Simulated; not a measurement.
# Se2Pd2, PBEsol with spin-orbit coupling: a self-consistent calculation at fixed positions

Program: an electronic-structure code (development build), plane waves with its own PAW datasets. The cell is a known structure type with other elements put in, at an estimated volume. It was generated, and needn't be a real material.

## Input

Lengths are in Å, energies in eV and positions fractional. Keys for the starting density, mixing and convergence are left out.

```yaml
crystal:
  lattice:
    - [1.83378282, 3.17620164, 0.0]
    - [-1.83378282, 3.17620164, 0.0]
    - [0.0, 0.0, 5.55661311]
  atoms:
    - { symbol: Se, position: [0.3333, 0.3334, 0.25] }
    - { symbol: Se, position: [0.6666, 0.6667, 0.75] }
    - { symbol: Pd, position: [0.0, 0.0, 0.0], spin: 1, spin_axis: [0.0, 0.0, 1.0] }
    - { symbol: Pd, position: [0.0, 0.0, 0.5], spin: 1, spin_axis: [0.0, 0.0, 1.0] }
kpoints:
  mp_grid: { grid: [6, 6, 3], shift: [0.0, 0.0, 0.5] }
magnetization:
  noncollinear: true
  spin_orbit: true
scf:
  occupations: { method: fermi_dirac, width: 0.0306 }
hamiltonian:
  pseudopotentials: { kind: paw_fr }
  xc: pbesol
basis:
  ecutwfc: 420
```

## Result

- Free energy: -24666.9044 eV per cell, -6166.7261 eV per atom (its zero depends on the PAW datasets)
- Energy extrapolated to zero smearing: -24666.9018 eV per cell
- Valence electrons: 68
- k-points at the start of the run: 42
- Spin: spinor wavefunctions, with every site's spin moment under 0.01 μB

Electrons near each atom are the smooth valence density's integral over a sphere (radii in Å: Se 1.40, Pd 1.40). The spheres may overlap, only waves up to 11 Å⁻¹ are summed, and the values aren't ionic charges.

| Atom | Electrons |
|---|---|
| Se 1 | 15.24 |
| Se 2 | 15.24 |
| Pd 3 | 17.61 |
| Pd 4 | 17.61 |

Long-wave Fourier components of the smooth valence density, as the integral over the cell of the density times exp(-iG·r), in electrons:

| h k l | d, Å | Re | Im |
|---|---|---|---|
| 0 1 0 | 3.176 | 13.0 | 0.00 |
| 1 0 0 | 3.176 | 13.0 | 0.00 |
| 1 1 0 | 3.176 | 13.0 | 0.00 |
| 0 0 2 | 2.778 | 1.30 | 0.00 |
| 0 1 1 | 2.757 | -17.7 | 0.01 |
| 0 1 -1 | 2.757 | 17.7 | -0.01 |
| 1 0 1 | 2.757 | -17.7 | -0.01 |
| 1 0 -1 | 2.757 | 17.7 | 0.01 |
| 1 1 1 | 2.757 | 17.7 | 0.00 |
| 1 1 -1 | 2.757 | -17.7 | 0.00 |
| 0 1 2 | 2.091 | 23.9 | 0.00 |
| 0 1 -2 | 2.091 | 23.9 | 0.00 |
| 1 0 2 | 2.091 | 23.9 | 0.00 |
| 1 0 -2 | 2.091 | 23.9 | 0.00 |

This state isn't known to be the ground state.
